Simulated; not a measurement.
# LaCo5, a composed functional: a self-consistent calculation at fixed positions

Program: an electronic-structure code (development build), plane waves with its own PAW datasets. The cell is a known structure type with other elements put in, at an estimated volume. It was generated, and needn't be a real material.

## Input

Lengths are in Å, energies in eV and positions fractional. Keys for the starting density, mixing and convergence are left out.

```yaml
crystal:
  lattice:
    - [5.122482, 0.0, 0.0]
    - [-2.561241, 4.436201, 0.0]
    - [0.0, 0.0, 4.05948]
  atoms:
    - { symbol: La, position: [0.0, 0.0, 0.0] }
    - { symbol: Co, position: [0.3333, 0.6667, 0.0] }
    - { symbol: Co, position: [0.6666, 0.3333, 0.0] }
    - { symbol: Co, position: [0.5, 0.0, 0.5] }
    - { symbol: Co, position: [0.5, 0.5, 0.5] }
    - { symbol: Co, position: [0.0, 0.5, 0.5] }
kpoints:
  mp_grid: { grid: [4, 4, 5], shift: [0.0, 0.0, 0.5] }
magnetization:
  spin_polarized: false
scf:
  occupations: { method: fermi_dirac }
  lower_state_search: "off"
hamiltonian:
  pseudopotentials: { kind: paw }
  xc: { exchange: { pbe: 0.13, rpbe: 0.87 }, correlation: pbe }
basis:
  ecutwfc: 420
```

## Result

- Free energy: -31909.7452 eV per cell, -5318.2909 eV per atom (its zero depends on the PAW datasets)
- Energy extrapolated to zero smearing: -31909.4805 eV per cell
- Valence electrons: 96
- k-points at the start of the run: 21
- Spin: not polarised

Electrons near each atom are the smooth valence density's integral over a sphere (radii in Å: La 1.40, Co 1.39). The spheres may overlap, only waves up to 11 Å⁻¹ are summed, and the values aren't ionic charges.

| Atom | Electrons |
|---|---|
| La 1 | 8.34 |
| Co 2 | 16.68 |
| Co 3 | 16.68 |
| Co 4 | 16.71 |
| Co 5 | 16.71 |
| Co 6 | 16.71 |

Long-wave Fourier components of the smooth valence density, as its integral over the cell times exp(-iG·r), in electrons:

| h k l | d, Å | Re | Im |
|---|---|---|---|
| 0 1 0 | 4.436 | -22.7 | 0.00 |
| 1 0 0 | 4.436 | -22.7 | 0.00 |
| 1 -1 0 | 4.436 | -22.7 | 0.00 |
| 0 0 1 | 4.059 | -8.12 | 0.00 |
| 0 1 1 | 2.995 | 4.00 | 0.00 |
| 0 1 -1 | 2.995 | 4.00 | 0.00 |
| 1 0 1 | 2.995 | 3.99 | 0.00 |
| 1 0 -1 | 2.995 | 3.99 | 0.00 |
| 1 -1 1 | 2.995 | 3.99 | 0.00 |
| 1 -1 -1 | 2.995 | 3.99 | 0.00 |
| 1 1 0 | 2.561 | 14.3 | 0.01 |
| 1 -2 0 | 2.561 | 14.3 | 0.01 |
| 2 -1 0 | 2.561 | 14.3 | 0.01 |
| 0 2 0 | 2.218 | 22.7 | 0.00 |

This state isn't known to be the ground state.
